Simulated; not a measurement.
# Ca8In4, PBE: a self-consistent calculation at fixed positions

Program: an electronic-structure code (development build), plane waves with its own PAW datasets. The cell is strained, with displaced atoms. It was generated, and needn't be a real material.

## Input

Lengths are in Å, energies in eV and positions fractional. Keys for the starting density, mixing and convergence are left out.

```yaml
crystal:
  lattice:
    - [7.403564, 0.001672, 0.002514]
    - [0.001235, 5.457457, -0.002505]
    - [0.003453, -0.004659, 10.189342]
  atoms:
    - { symbol: Ca, position: [0.030147, 0.244535, 0.698609] }
    - { symbol: Ca, position: [0.453384, 0.74158, 0.202826] }
    - { symbol: Ca, position: [0.522794, 0.245072, 0.797667] }
    - { symbol: Ca, position: [0.959623, 0.746221, 0.298695] }
    - { symbol: In, position: [0.227489, 0.26354, 0.391196] }
    - { symbol: In, position: [0.273498, 0.74359, 0.884071] }
    - { symbol: In, position: [0.715788, 0.239644, 0.11544] }
    - { symbol: In, position: [0.771752, 0.738696, 0.616191] }
    - { symbol: Ca, position: [0.181844, 0.257872, 0.073557] }
    - { symbol: Ca, position: [0.317433, 0.756399, 0.566556] }
    - { symbol: Ca, position: [0.68497, 0.244124, 0.43956] }
    - { symbol: Ca, position: [0.821831, 0.73839, 0.935111] }
kpoints:
  mp_grid: { grid: [3, 4, 2], shift: [0.0, 0.5, 0.0] }
magnetization:
  spin_polarized: false
scf:
  occupations: { method: fermi_dirac }
  lower_state_search: "off"
hamiltonian:
  pseudopotentials: { kind: paw }
  xc: pbe
basis:
  ecutwfc: 420
```

## Result

- Free energy: -36930.8354 eV per cell, -3077.5696 eV per atom (its zero depends on the PAW datasets)
- Energy extrapolated to zero smearing: -36930.6849 eV per cell
- Valence electrons: 132
- k-points at the start of the run: 12
- Spin: not polarised

Electrons near each atom are the smooth valence density's integral over a sphere (radii in Å: Ca 1.40, In 1.40). The spheres may overlap, only waves up to 11 Å⁻¹ are summed, and the values aren't ionic charges.

| Atom | Electrons |
|---|---|
| Ca 1 | 8.35 |
| Ca 2 | 8.34 |
| Ca 3 | 8.34 |
| Ca 4 | 8.34 |
| In 5 | 11.44 |
| In 6 | 11.44 |
| In 7 | 11.42 |
| In 8 | 11.44 |
| Ca 9 | 8.37 |
| Ca 10 | 8.38 |
| Ca 11 | 8.37 |
| Ca 12 | 8.36 |

Long-wave Fourier components of the smooth valence density, as its integral over the cell times exp(-iG·r), in electrons:

| h k l | d, Å | Re | Im |
|---|---|---|---|
| 0 0 1 | 10.189 | -0.89 | 0.28 |
| 1 0 0 | 7.404 | -0.58 | -0.90 |
| 1 0 1 | 5.991 | -2.71 | -0.23 |
| 1 0 -1 | 5.987 | -2.40 | -0.36 |
| 0 1 0 | 5.457 | -1.89 | 0.01 |
| 0 0 2 | 5.095 | 1.25 | -1.29 |
| 0 1 -1 | 4.813 | 10.5 | 0.33 |
| 0 1 1 | 4.809 | -10.6 | 1.00 |
| 1 1 0 | 4.394 | -0.69 | 1.84 |
| 1 -1 0 | 4.392 | -0.66 | 0.26 |
| 1 0 2 | 4.198 | 15.6 | 0.88 |
| 1 0 -2 | 4.196 | -15.3 | 0.13 |
| 1 1 -1 | 4.035 | 5.12 | 1.84 |
| 1 -1 1 | 4.035 | -5.60 | -0.28 |

This state isn't known to be the ground state.
